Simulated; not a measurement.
# Pd2F4, r2SCAN: a self-consistent calculation at fixed positions

Program: an electronic-structure code (development build), plane waves with its own PAW datasets. The cell is a known structure type with other elements put in, at an estimated volume. It was generated, and needn't be a real material.

## Input

Lengths are in Å, energies in eV and positions fractional. Keys for the starting density, mixing and convergence are left out.

```yaml
crystal:
  lattice:
    - [4.85379606, 0.0, 0.0]
    - [0.0, 4.85379606, 0.0]
    - [0.0, 0.0, 3.1255891]
  atoms:
    - { symbol: Pd, position: [0.0, 0.0, 0.0] }
    - { symbol: Pd, position: [0.5, 0.5, 0.5] }
    - { symbol: F, position: [0.3053, 0.3053, 0.0] }
    - { symbol: F, position: [0.1947, 0.8053, 0.5] }
    - { symbol: F, position: [0.6947, 0.6947, 0.0] }
    - { symbol: F, position: [0.8053, 0.1947, 0.5] }
kpoints:
  mp_grid: { grid: [4, 4, 6], shift: [0.5, 0.5, 0.5] }
magnetization:
  spin_polarized: false
scf:
  occupations: { method: fermi_dirac }
  lower_state_search: "off"
hamiltonian:
  pseudopotentials: { kind: paw }
  xc: r2scan
basis:
  ecutwfc: 500
```

## Result

- Free energy: -17205.7543 eV per cell, -2867.6257 eV per atom (its zero depends on the PAW datasets)
- Energy extrapolated to zero smearing: -17205.6932 eV per cell
- Valence electrons: 64
- k-points at the start of the run: 9
- Spin: not polarised

Electrons near each atom are the smooth valence density's integral over a sphere (radii in Å: Pd 1.40, F 0.96). The spheres may overlap, only waves up to 11 Å⁻¹ are summed, and the values aren't ionic charges.

| Atom | Electrons |
|---|---|
| Pd 1 | 17.42 |
| Pd 2 | 17.42 |
| F 3 | 6.75 |
| F 4 | 6.75 |
| F 5 | 6.75 |
| F 6 | 6.75 |

Long-wave Fourier components of the smooth valence density, as its integral over the cell times exp(-iG·r), in electrons:

| h k l | d, Å | Re | Im |
|---|---|---|---|
| 1 1 0 | 3.432 | 27.9 | 0.00 |
| 1 -1 0 | 3.432 | 27.9 | 0.00 |
| 0 1 1 | 2.628 | 13.9 | 0.00 |
| 0 1 -1 | 2.628 | 13.9 | 0.00 |
| 1 0 1 | 2.628 | 13.9 | 0.00 |
| 1 0 -1 | 2.628 | 13.9 | 0.00 |
| 0 2 0 | 2.427 | 4.56 | 0.00 |
| 2 0 0 | 2.427 | 4.56 | 0.00 |
| 1 1 1 | 2.311 | -16.2 | 0.00 |
| 1 1 -1 | 2.311 | -16.2 | 0.00 |
| 1 -1 1 | 2.311 | 16.2 | 0.00 |
| 1 -1 -1 | 2.311 | 16.2 | 0.00 |
| 1 2 0 | 2.171 | 10.4 | 0.00 |
| 1 -2 0 | 2.171 | -10.4 | 0.00 |

This state isn't known to be the ground state.
